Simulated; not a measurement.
# Al2Th, a composed functional: a self-consistent calculation at fixed positions

Program: an electronic-structure code (development build), plane waves with its own PAW datasets. The cell matches entry 2310353 of the Crystallography Open Database, at 1.027 times its volume per atom.

## Input

Lengths are in Å, energies in eV and positions fractional. Keys for the starting density, mixing and convergence are left out.

```yaml
crystal:
  lattice:
    - [4.427045, 0.0, 0.0]
    - [-2.213523, 3.833934, 0.0]
    - [0.0, 0.0, 4.199034]
  atoms:
    - { symbol: Al, position: [0.3333, 0.6667, 0.5] }
    - { symbol: Al, position: [0.6666, 0.3333, 0.5] }
    - { symbol: Th, position: [0.0, 0.0, 0.0] }
kpoints:
  mp_grid: { grid: [5, 5, 4], shift: [0.0, 0.0, 0.5] }
magnetization:
  spin_polarized: false
scf:
  occupations: { method: fermi_dirac }
  lower_state_search: "off"
hamiltonian:
  pseudopotentials: { kind: paw }
  xc: { exchange: r2scan, correlation: pbe }
basis:
  ecutwfc: 500
```

## Result

- Free energy: -14324.8394 eV per cell, -4774.9465 eV per atom (its zero depends on the PAW datasets)
- Energy extrapolated to zero smearing: -14324.8220 eV per cell
- Valence electrons: 18
- k-points at the start of the run: 18
- Spin: not polarised

Electrons near each atom are the smooth valence density's integral over a sphere (radii in Å: Al 1.40, Th 1.40). The spheres may overlap, only waves up to 11 Å⁻¹ are summed, and the values aren't ionic charges.

| Atom | Electrons |
|---|---|
| Al 1 | 2.23 |
| Al 2 | 2.23 |
| Th 3 | 8.42 |

Long-wave Fourier components of the smooth valence density, as its integral over the cell times exp(-iG·r), in electrons:

| h k l | d, Å | Re | Im |
|---|---|---|---|
| 0 0 1 | 4.199 | 3.74 | 0.00 |
| 0 1 0 | 3.834 | 4.50 | 0.00 |
| 1 0 0 | 3.834 | 4.50 | 0.00 |
| 1 -1 0 | 3.834 | 4.50 | 0.00 |
| 0 1 1 | 2.831 | 3.58 | 0.00 |
| 0 1 -1 | 2.831 | 3.58 | 0.00 |
| 1 0 1 | 2.831 | 3.58 | 0.00 |
| 1 0 -1 | 2.831 | 3.58 | 0.00 |
| 1 -1 1 | 2.831 | 3.58 | 0.00 |
| 1 -1 -1 | 2.831 | 3.58 | 0.00 |
| 1 1 0 | 2.213 | 1.45 | 0.00 |
| 1 -2 0 | 2.213 | 1.45 | 0.00 |
| 2 -1 0 | 2.213 | 1.45 | 0.00 |
| 0 0 2 | 2.099 | 1.09 | 0.00 |

This state isn't known to be the ground state.
